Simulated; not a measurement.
# Mo2Al2B2, r2SCAN: a self-consistent calculation at fixed positions

Program: an electronic-structure code (development build), plane waves with its own PAW datasets. The cell is strained, with displaced atoms. It was generated, and needn't be a real material.

## Input

Lengths are in Å, energies in eV and positions fractional. Keys for the starting density, mixing and convergence are left out.

```yaml
crystal:
  lattice:
    - [3.093276, 0.000525, 0.006477]
    - [1.545495, -6.851405, 0.045754]
    - [-0.006256, 0.01886, -3.016828]
  atoms:
    - { symbol: Mo, position: [0.108139, 0.818996, 0.809895] }
    - { symbol: Mo, position: [0.90836, 0.165497, 0.25845] }
    - { symbol: Al, position: [0.311386, 0.403813, 0.77361] }
    - { symbol: Al, position: [0.695761, 0.598197, 0.286961] }
    - { symbol: B, position: [0.506021, 0.069662, 0.800422] }
    - { symbol: B, position: [0.547013, 0.947112, 0.270211] }
kpoints:
  mp_grid: { grid: [6, 3, 6], shift: [0.5, 0.0, 0.5] }
magnetization:
  spin_polarized: false
scf:
  occupations: { method: fermi_dirac, width: 0.0117 }
  lower_state_search: "off"
hamiltonian:
  pseudopotentials: { kind: paw }
  xc: r2scan
basis:
  ecutwfc: 500
```

## Result

- Free energy: -11330.8155 eV per cell, -1888.4693 eV per atom (its zero depends on the PAW datasets)
- Energy extrapolated to zero smearing: -11330.8147 eV per cell
- Valence electrons: 40
- k-points at the start of the run: 54
- Spin: not polarised

Electrons near each atom are the smooth valence density's integral over a sphere (radii in Å: Mo 1.40, Al 1.40, B 1.15). The spheres may overlap, only waves up to 11 Å⁻¹ are summed, and the values aren't ionic charges.

| Atom | Electrons |
|---|---|
| Mo 1 | 13.24 |
| Mo 2 | 13.44 |
| Al 3 | 2.70 |
| Al 4 | 2.76 |
| B 5 | 3.70 |
| B 6 | 3.69 |

Long-wave Fourier components of the smooth valence density, as the integral over the cell of the density times exp(-iG·r), in electrons:

| h k l | d, Å | Re | Im |
|---|---|---|---|
| 0 1 0 | 6.851 | 12.6 | 0.34 |
| 0 2 0 | 3.426 | -7.00 | -1.27 |
| 1 0 0 | 3.018 | 9.44 | -0.13 |
| 1 1 0 | 3.017 | 11.1 | 0.60 |
| 0 0 1 | 3.017 | 2.74 | -0.61 |
| 0 1 -1 | 2.774 | 12.0 | 3.35 |
| 0 1 1 | 2.748 | -9.58 | 1.45 |
| 1 -1 0 | 2.562 | -3.44 | 0.43 |
| 1 2 0 | 2.561 | -1.07 | 0.48 |
| 0 3 0 | 2.284 | -9.87 | -1.67 |
| 0 2 -1 | 2.278 | 6.39 | 2.27 |
| 0 2 1 | 2.250 | -8.29 | 0.69 |
| 1 1 -1 | 2.140 | 5.62 | 1.19 |
| 1 0 -1 | 2.135 | -4.50 | -0.69 |

This state isn't known to be the ground state.
